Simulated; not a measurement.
# Ca2Ge2Hg2Se8, r2SCAN: a self-consistent calculation at fixed positions

Program: an electronic-structure code (development build), plane waves with its own PAW datasets. The cell is a known structure type with other elements put in, at an estimated volume. It was generated, and needn't be a real material.

## Input

Lengths are in Å, energies in eV and positions fractional. Keys for the starting density, mixing and convergence are left out.

```yaml
crystal:
  lattice:
    - [-10.720487, 0.0, 0.0]
    - [0.0, -5.31479, 3.283016]
    - [0.0, 5.31479, 3.283016]
  atoms:
    - { symbol: Ca, position: [0.0, 0.2532, 0.2532] }
    - { symbol: Ca, position: [0.5, 0.2532, 0.2532] }
    - { symbol: Ge, position: [0.75, 0.5194, 0.9558] }
    - { symbol: Ge, position: [0.25, 0.9558, 0.5194] }
    - { symbol: Hg, position: [0.75, 0.86097, 0.52687] }
    - { symbol: Hg, position: [0.25, 0.52687, 0.86097] }
    - { symbol: Se, position: [0.92374, 0.72152, 0.18248] }
    - { symbol: Se, position: [0.07626, 0.18248, 0.72152] }
    - { symbol: Se, position: [0.57626, 0.72152, 0.18248] }
    - { symbol: Se, position: [0.42374, 0.18248, 0.72152] }
    - { symbol: Se, position: [0.75, 0.1446, 0.9624] }
    - { symbol: Se, position: [0.25, 0.9624, 0.1446] }
    - { symbol: Se, position: [0.75, 0.4286, 0.5574] }
    - { symbol: Se, position: [0.25, 0.5574, 0.4286] }
kpoints:
  mp_grid: { grid: [2, 3, 3], shift: [0.5, 0.0, 0.0] }
magnetization:
  spin_polarized: false
scf:
  occupations: { method: fermi_dirac, width: 0.0571 }
  lower_state_search: "off"
hamiltonian:
  pseudopotentials: { kind: paw }
  xc: r2scan
basis:
  ecutwfc: 500
```

## Result

- Free energy: -83741.4877 eV per cell, -5981.5348 eV per atom (its zero depends on the PAW datasets)
- Energy extrapolated to zero smearing: -83741.4877 eV per cell
- Valence electrons: 216
- k-points at the start of the run: 4
- Spin: not polarised

Electrons near each atom are the smooth valence density's integral over a sphere (radii in Å: Ca 1.40, Ge 1.40, Hg 1.40, Se 1.40). The spheres may overlap, only waves up to 11 Å⁻¹ are summed, and the values aren't ionic charges.

| Atom | Electrons |
|---|---|
| Ca 1 | 8.28 |
| Ca 2 | 8.28 |
| Ge 3 | 13.23 |
| Ge 4 | 13.23 |
| Hg 5 | 18.63 |
| Hg 6 | 18.63 |
| Se 7 | 15.08 |
| Se 8 | 15.08 |
| Se 9 | 15.08 |
| Se 10 | 15.08 |
| Se 11 | 15.16 |
| Se 12 | 15.16 |
| Se 13 | 15.11 |
| Se 14 | 15.11 |

Long-wave Fourier components of the smooth valence density, as its integral over the cell times exp(-iG·r), in electrons:

| h k l | d, Å | Re | Im |
|---|---|---|---|
| 0 0 1 | 5.586 | -3.52 | -1.93 |
| 0 1 0 | 5.586 | -3.52 | -1.93 |
| 2 0 0 | 5.360 | -66.2 | 0.00 |
| 0 1 -1 | 5.315 | -47.1 | 0.00 |
| 1 0 1 | 4.954 | 7.25 | 7.96 |
| 1 0 -1 | 4.954 | -7.25 | 7.96 |
| 1 1 0 | 4.954 | -7.25 | -7.96 |
| 1 -1 0 | 4.954 | 7.25 | -7.96 |
| 1 1 -1 | 4.762 | 18.0 | 0.00 |
| 1 -1 1 | 4.762 | -18.0 | 0.00 |
| 2 0 1 | 3.868 | 11.7 | -22.3 |
| 2 0 -1 | 3.868 | 11.7 | 22.3 |
| 2 1 0 | 3.868 | 11.7 | -22.3 |
| 2 -1 0 | 3.868 | 11.7 | 22.3 |

This state isn't known to be the ground state.
